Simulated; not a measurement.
# PbTiO3, a composed functional: a self-consistent calculation at fixed positions

Program: an electronic-structure code (development build), plane waves with its own PAW datasets. The cell is strained, with displaced atoms. It was generated, and needn't be a real material.

## Input

Lengths are in Å, energies in eV and positions fractional. Keys for the starting density, mixing and convergence are left out.

```yaml
crystal:
  lattice:
    - [3.816992, 0.045656, 0.001236]
    - [0.045656, 4.032528, 0.028316]
    - [0.001236, 0.028316, 3.973329]
  atoms:
    - { symbol: Pb, position: [0.981359, 0.032712, 0.011403] }
    - { symbol: Ti, position: [0.486056, 0.506254, 0.490002], spin: 1.0 }
    - { symbol: O, position: [0.018307, 0.500364, 0.507096] }
    - { symbol: O, position: [0.501025, 0.031657, 0.500623] }
    - { symbol: O, position: [0.50181, 0.501181, 0.013575] }
kpoints:
  mp_grid: { grid: [3, 3, 3], shift: [0, 0, 0] }
magnetization:
  spin_polarized: true
scf:
  occupations: { method: fermi_dirac }
hamiltonian:
  pseudopotentials: { kind: paw }
  xc:
    exchange: pbe
    correlation: pbe
    exx: [{ coeff: 0.282, omega: 0.795 }, { coeff: 0.065 }]
basis:
  ecutwfc: 420
```

## Result

The hybrid ran on the mesh above. Its free energy and density were then corrected to a 5×5×5 mesh, by adding the change that a PBE run showed between the two meshes.

- Free energy: -16113.7942 eV per cell, -3222.7588 eV per atom (its zero depends on the PAW datasets)
- Valence electrons: 44
- k-points at the start of the run: 14
- Spin: collinear, with every site's spin moment under 0.01 μB

Electrons near each atom are the smooth valence density's integral over a sphere (radii in Å: Pb 1.40, Ti 1.40, O 0.95). The spheres may overlap, only waves up to 11 Å⁻¹ are summed, and the values aren't ionic charges.

| Atom | Electrons |
|---|---|
| Pb 1 | 11.77 |
| Ti 2 | 12.07 |
| O 3 | 5.79 |
| O 4 | 5.72 |
| O 5 | 5.74 |

Long-wave Fourier components of the smooth valence density, as the integral over the cell of the density times exp(-iG·r), in electrons:

| h k l | d, Å | Re | Im |
|---|---|---|---|
| 0 1 0 | 4.031 | -4.63 | -2.58 |
| 0 0 1 | 3.973 | -4.36 | -1.41 |
| 1 0 0 | 3.816 | -4.39 | -0.19 |
| 0 1 1 | 2.850 | 9.33 | -0.63 |
| 0 1 -1 | 2.810 | 9.35 | -0.92 |
| 1 1 0 | 2.804 | 9.42 | 1.07 |
| 1 0 1 | 2.753 | 9.14 | 2.38 |
| 1 0 -1 | 2.752 | 9.04 | 1.41 |
| 1 -1 0 | 2.740 | 8.81 | 2.61 |
| 1 1 1 | 2.302 | 10.5 | -3.25 |
| 1 1 -1 | 2.280 | 10.5 | -0.77 |
| 1 -1 -1 | 2.265 | 10.0 | 2.41 |
| 1 -1 1 | 2.246 | 10.2 | 0.03 |
| 0 2 0 | 2.016 | 17.8 | -3.38 |

This state isn't known to be the ground state. A hybrid can settle in a wrong state on a partly filled d or f shell, so these values are doubtful.
